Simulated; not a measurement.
# Sr2H2I2, r2SCAN: a self-consistent calculation at fixed positions

Program: an electronic-structure code (development build), plane waves with its own PAW datasets. The cell is strained, with displaced atoms. It was generated, and needn't be a real material.

## Input

Lengths are in Å, energies in eV and positions fractional. Keys for the starting density, mixing and convergence are left out.

```yaml
crystal:
  lattice:
    - [4.237326, 0.063082, 0.001289]
    - [0.063082, 4.201887, -0.039765]
    - [0.002491, -0.076873, 8.244851]
  atoms:
    - { symbol: Sr, position: [0.022866, 0.499892, 0.192632] }
    - { symbol: Sr, position: [0.483201, 0.962994, 0.834562] }
    - { symbol: H, position: [0.015806, 0.003065, 0.018041] }
    - { symbol: H, position: [0.504715, 0.434259, 0.025494] }
    - { symbol: I, position: [0.07824, 0.495891, 0.684269] }
    - { symbol: I, position: [0.487941, 0.960069, 0.286827] }
kpoints:
  mp_grid: { grid: [4, 4, 3], shift: [0.5, 0.5, 0.5] }
magnetization:
  spin_polarized: false
scf:
  occupations: { method: fermi_dirac }
  lower_state_search: "off"
hamiltonian:
  pseudopotentials: { kind: paw }
  xc: r2scan
basis:
  ecutwfc: 500
```

## Result

- Free energy: -22204.8576 eV per cell, -3700.8096 eV per atom (its zero depends on the PAW datasets)
- Energy extrapolated to zero smearing: -22204.8576 eV per cell
- Valence electrons: 56
- k-points at the start of the run: 24
- Spin: not polarised

Electrons near each atom are the smooth valence density's integral over a sphere (radii in Å: Sr 1.40, H 0.66, I 1.40). The spheres may overlap, only waves up to 11 Å⁻¹ are summed, and the values aren't ionic charges.

| Atom | Electrons |
|---|---|
| Sr 1 | 8.11 |
| Sr 2 | 8.06 |
| H 3 | 0.65 |
| H 4 | 0.65 |
| I 5 | 15.23 |
| I 6 | 15.28 |

Long-wave Fourier components of the smooth valence density, as its integral over the cell times exp(-iG·r), in electrons:

| h k l | d, Å | Re | Im |
|---|---|---|---|
| 0 0 1 | 8.244 | -0.36 | -1.85 |
| 1 0 0 | 4.236 | -1.52 | -8.76 |
| 0 1 0 | 4.200 | -0.51 | 3.92 |
| 0 0 2 | 4.122 | -25.8 | -2.82 |
| 0 1 -1 | 3.771 | 1.04 | 11.8 |
| 1 0 1 | 3.769 | 1.71 | 12.9 |
| 1 0 -1 | 3.766 | -6.47 | -9.28 |
| 0 1 1 | 3.714 | 4.98 | -12.3 |
| 1 1 0 | 3.028 | -26.2 | 0.64 |
| 0 1 -2 | 2.970 | 1.82 | -21.7 |
| 1 0 2 | 2.956 | -1.39 | -13.2 |
| 1 0 -2 | 2.953 | 4.93 | 22.4 |
| 1 -1 0 | 2.939 | -25.8 | 7.47 |
| 0 1 2 | 2.914 | -2.81 | 15.5 |

This state isn't known to be the ground state.
